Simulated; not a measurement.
# Au4Se8Na4, a composed functional: a self-consistent calculation at fixed positions

Program: an electronic-structure code (development build), plane waves with its own PAW datasets. The cell is strained, with displaced atoms. It was generated, and needn't be a real material.

## Input

Lengths are in Å, energies in eV and positions fractional. Keys for the starting density, mixing and convergence are left out.

```yaml
crystal:
  lattice:
    - [6.99564, 0.026003, -0.112605]
    - [0.031147, 8.366791, 0.019536]
    - [-1.872033, 0.008566, 6.74588]
  atoms:
    - { symbol: Au, position: [0.262181, 0.662232, 0.037876] }
    - { symbol: Au, position: [0.790935, 0.141575, 0.524998] }
    - { symbol: Au, position: [0.797003, 0.375282, 0.028058] }
    - { symbol: Au, position: [0.201251, 0.870952, 0.490881] }
    - { symbol: Se, position: [0.415195, 0.813346, 0.270573] }
    - { symbol: Se, position: [0.600663, 0.319917, 0.253325] }
    - { symbol: Se, position: [0.640421, 0.174485, 0.782573] }
    - { symbol: Se, position: [0.434527, 0.667642, 0.743183] }
    - { symbol: Na, position: [0.336654, 0.37886, 0.498032] }
    - { symbol: Na, position: [0.710217, 0.871295, 0.981086] }
    - { symbol: Na, position: [0.711292, 0.646325, 0.544945] }
    - { symbol: Na, position: [0.286836, 0.129039, 0.988954] }
    - { symbol: Se, position: [0.004406, 0.567999, 0.25371] }
    - { symbol: Se, position: [0.022942, 0.09119, 0.26782] }
    - { symbol: Se, position: [0.013682, 0.390976, 0.788797] }
    - { symbol: Se, position: [0.910277, 0.931286, 0.715934] }
kpoints:
  mp_grid: { grid: [3, 2, 3], shift: [0.0, 0.5, 0.0] }
magnetization:
  spin_polarized: false
scf:
  occupations: { method: fermi_dirac, width: 0.0126 }
  lower_state_search: "off"
hamiltonian:
  pseudopotentials: { kind: paw }
  xc:
    exchange: { pbe: { weight: 1.0, kappa: 1.138, mu: 0.1285 } }
    correlation: lyp
basis:
  ecutwfc: 420
```

## Result

- Free energy: -101237.1157 eV per cell, -6327.3197 eV per atom (its zero depends on the PAW datasets)
- Energy extrapolated to zero smearing: -101237.1157 eV per cell
- Valence electrons: 240
- k-points at the start of the run: 9
- Spin: not polarised

Electrons near each atom are the smooth valence density's integral over a sphere (radii in Å: Au 1.40, Se 1.40, Na 1.40). The spheres may overlap, only waves up to 11 Å⁻¹ are summed, and the values aren't ionic charges.

| Atom | Electrons |
|---|---|
| Au 1 | 18.02 |
| Au 2 | 18.13 |
| Au 3 | 18.02 |
| Au 4 | 17.81 |
| Se 5 | 15.52 |
| Se 6 | 15.14 |
| Se 7 | 15.22 |
| Se 8 | 14.98 |
| Na 9 | 8.25 |
| Na 10 | 8.33 |
| Na 11 | 8.33 |
| Na 12 | 8.23 |
| Se 13 | 14.93 |
| Se 14 | 14.94 |
| Se 15 | 14.88 |
| Se 16 | 15.24 |

Long-wave Fourier components of the smooth valence density, as the integral over the cell of the density times exp(-iG·r), in electrons:

| h k l | d, Å | Re | Im |
|---|---|---|---|
| 0 1 0 | 8.367 | 1.75 | -2.64 |
| 0 0 1 | 6.715 | -1.68 | -2.45 |
| 1 0 0 | 6.711 | 11.9 | 11.1 |
| 1 0 -1 | 5.605 | 15.7 | 2.37 |
| 1 1 0 | 5.256 | 55.2 | -7.66 |
| 0 1 1 | 5.249 | -21.5 | 2.55 |
| 0 1 -1 | 5.225 | -27.2 | -12.4 |
| 1 -1 0 | 5.213 | -42.9 | 17.2 |
| 1 1 -1 | 4.663 | -1.25 | -1.87 |
| 1 -1 -1 | 4.650 | 5.23 | -9.32 |
| 1 0 1 | 4.191 | -21.1 | -1.47 |
| 0 2 0 | 4.183 | -19.1 | 0.73 |
| 1 1 1 | 3.759 | -33.7 | -10.6 |
| 1 -1 1 | 3.735 | -45.6 | 14.5 |

This state isn't known to be the ground state.
